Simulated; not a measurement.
# Se2CuAg, r2SCAN: a self-consistent calculation at fixed positions

Program: an electronic-structure code (development build), plane waves with its own PAW datasets. The cell is a known structure type with other elements put in, then strained and with its atoms displaced. It was generated, and needn't be a real material.

## Input

Lengths are in Å, energies in eV and positions fractional. Keys for the starting density, mixing and convergence are left out.

```yaml
crystal:
  lattice:
    - [2.906324, 0.026421, -0.022072]
    - [0.034296, 3.88858, -0.04521]
    - [-0.048636, -0.076746, 6.401788]
  atoms:
    - { symbol: Se, position: [0.516811, 0.512126, 0.779402] }
    - { symbol: Cu, position: [0.510858, 0.997932, 0.538434] }
    - { symbol: Ag, position: [0.999699, 0.509442, 0.462486] }
    - { symbol: Se, position: [0.987915, 0.999175, 0.230712] }
kpoints:
  mp_grid: { grid: [6, 5, 3], shift: [0.5, 0.5, 0.5] }
magnetization:
  spin_polarized: false
scf:
  occupations: { method: cold, width: 0.0482 }
  lower_state_search: "off"
hamiltonian:
  pseudopotentials: { kind: paw }
  xc: r2scan
basis:
  ecutwfc: 500
```

## Result

- Free energy: -25190.1757 eV per cell, -6297.5439 eV per atom (its zero depends on the PAW datasets)
- Energy extrapolated to zero smearing: -25190.1757 eV per cell
- Valence electrons: 70
- k-points at the start of the run: 45
- Spin: not polarised

Electrons near each atom are the smooth valence density's integral over a sphere (radii in Å: Se 1.40, Cu 1.40, Ag 1.40). The spheres may overlap, only waves up to 11 Å⁻¹ are summed, and the values aren't ionic charges.

| Atom | Electrons |
|---|---|
| Se 1 | 15.11 |
| Cu 2 | 19.07 |
| Ag 3 | 18.71 |
| Se 4 | 15.15 |

Long-wave Fourier components of the smooth valence density, as its integral over the cell times exp(-iG·r), in electrons:

| h k l | d, Å | Re | Im |
|---|---|---|---|
| 0 0 1 | 6.400 | -29.5 | 0.11 |
| 0 1 0 | 3.887 | 1.43 | 2.10 |
| 0 1 -1 | 3.357 | -1.70 | 15.2 |
| 0 1 1 | 3.288 | -3.06 | -16.6 |
| 0 0 2 | 3.200 | 3.57 | 0.42 |
| 1 0 0 | 2.906 | -2.00 | 2.94 |
| 1 0 -1 | 2.661 | 2.06 | 25.0 |
| 1 0 1 | 2.631 | 1.10 | -26.1 |
| 0 1 -2 | 2.499 | 2.20 | 16.7 |
| 0 1 2 | 2.443 | 1.36 | -16.4 |
| 1 1 0 | 2.347 | -4.99 | 0.39 |
| 1 -1 0 | 2.308 | -4.74 | 0.79 |
| 1 1 -1 | 2.223 | 21.6 | -0.48 |
| 1 1 1 | 2.185 | 25.6 | -2.29 |

This state isn't known to be the ground state.
